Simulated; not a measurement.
# Yb, PBE: a self-consistent calculation at fixed positions

Program: an electronic-structure code (development build), plane waves with its own PAW datasets. The cell is a known structure type with other elements put in, at an estimated volume. It was generated, and needn't be a real material.

## Input

Lengths are in Å, energies in eV and positions fractional. Keys for the starting density, mixing and convergence are left out.

```yaml
crystal:
  lattice:
    - [0.0, 2.261299, 2.261299]
    - [2.261299, 0.0, 2.261299]
    - [2.261299, 2.261299, 0.0]
  atoms:
    - { symbol: Yb, position: [0.0, 0.0, 0.0] }
kpoints:
  mp_grid: { grid: [7, 7, 7], shift: [0.0, 0.0, 0.0] }
magnetization:
  spin_polarized: false
scf:
  occupations: { method: gaussian, width: 0.0436 }
  lower_state_search: "off"
hamiltonian:
  pseudopotentials: { kind: paw }
  xc: pbe
basis:
  ecutwfc: 420
```

## Result

- Free energy: -13794.5442 eV per cell, -13794.5442 eV per atom (its zero depends on the PAW datasets)
- Energy extrapolated to zero smearing: -13794.5434 eV per cell
- Valence electrons: 24
- k-points at the start of the run: 20
- Spin: not polarised

Electrons near each atom are the smooth valence density's integral over a sphere (radii in Å: Yb 1.40). The spheres may overlap, only waves up to 11 Å⁻¹ are summed, and the values aren't ionic charges.

| Atom | Electrons |
|---|---|
| Yb 1 | 22.33 |

Long-wave Fourier components of the smooth valence density, as its integral over the cell times exp(-iG·r), in electrons:

| h k l | d, Å | Re | Im |
|---|---|---|---|
| 0 0 1 | 2.611 | 15.0 | 0.00 |
| 0 1 0 | 2.611 | 15.0 | 0.00 |
| 1 0 0 | 2.611 | 15.0 | 0.00 |
| 1 1 1 | 2.611 | 15.0 | 0.00 |
| 0 1 1 | 2.261 | 13.4 | 0.00 |
| 1 0 1 | 2.261 | 13.4 | 0.00 |
| 1 1 0 | 2.261 | 13.4 | 0.00 |
| 0 1 -1 | 1.599 | 8.87 | 0.00 |
| 1 0 -1 | 1.599 | 8.87 | 0.00 |
| 1 1 2 | 1.599 | 8.87 | 0.00 |
| 1 -1 0 | 1.599 | 8.87 | 0.00 |
| 1 2 1 | 1.599 | 8.87 | 0.00 |
| 2 1 1 | 1.599 | 8.87 | 0.00 |
| 0 1 2 | 1.364 | 6.61 | 0.00 |

This state isn't known to be the ground state.
